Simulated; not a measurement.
# Sc2Si2Sm2, PBE: a self-consistent calculation at fixed positions

Program: an electronic-structure code (development build), plane waves with its own PAW datasets. The cell is disordered. It was generated, and needn't be a real material.

## Input

Lengths are in Å, energies in eV and positions fractional. Keys for the starting density, mixing and convergence are left out.

```yaml
crystal:
  lattice:
    - [5.711756, 0.104244, -0.029128]
    - [0.719571, 5.250636, 0.958053]
    - [0.242264, -0.290539, 4.993308]
  atoms:
    - { symbol: Sc, position: [0.464257, 0.650027, 0.860172] }
    - { symbol: Sc, position: [0.292156, 0.182594, 0.649429] }
    - { symbol: Si, position: [0.908024, 0.471728, 0.797559] }
    - { symbol: Si, position: [0.118544, 0.25042, 0.154385] }
    - { symbol: Sm, position: [0.128466, 0.736364, 0.361658] }
    - { symbol: Sm, position: [0.638042, 0.099814, 0.145061] }
kpoints:
  mp_grid: { grid: [3, 4, 4], shift: [0.0, 0.0, 0.0] }
magnetization:
  spin_polarized: false
scf:
  occupations: { method: fermi_dirac }
  lower_state_search: "off"
hamiltonian:
  pseudopotentials: { kind: paw }
  xc: pbe
basis:
  ecutwfc: 420
```

## Result

- Free energy: -22022.9321 eV per cell, -3670.4887 eV per atom (its zero depends on the PAW datasets)
- Energy extrapolated to zero smearing: -22022.1506 eV per cell
- Valence electrons: 62
- k-points at the start of the run: 26
- Spin: not polarised

Electrons near each atom are the smooth valence density's integral over a sphere (radii in Å: Sc 1.40, Si 1.40, Sm 1.40). The spheres may overlap, only waves up to 11 Å⁻¹ are summed, and the values aren't ionic charges.

| Atom | Electrons |
|---|---|
| Sc 1 | 9.61 |
| Sc 2 | 9.73 |
| Si 3 | 3.43 |
| Si 4 | 3.55 |
| Sm 5 | 13.86 |
| Sm 6 | 13.79 |

Long-wave Fourier components of the smooth valence density, as its integral over the cell times exp(-iG·r), in electrons:

| h k l | d, Å | Re | Im |
|---|---|---|---|
| 1 0 0 | 5.646 | -6.19 | -10.7 |
| 0 1 0 | 5.284 | 4.88 | 1.02 |
| 0 0 1 | 4.965 | 2.18 | -5.11 |
| 1 1 0 | 4.175 | 1.63 | 9.94 |
| 0 1 1 | 3.862 | 3.46 | -12.8 |
| 1 0 1 | 3.773 | -5.57 | 5.60 |
| 1 0 -1 | 3.686 | -16.6 | 19.3 |
| 1 -1 0 | 3.604 | -9.65 | -1.39 |
| 0 1 -1 | 3.416 | -1.94 | 4.47 |
| 1 1 1 | 3.392 | 19.5 | -7.99 |
| 1 1 -1 | 3.030 | -13.9 | 3.81 |
| 1 -1 -1 | 3.017 | 0.77 | -5.03 |
| 1 -1 1 | 2.826 | -4.54 | 25.6 |
| 2 0 0 | 2.823 | -1.13 | -10.6 |

This state isn't known to be the ground state.
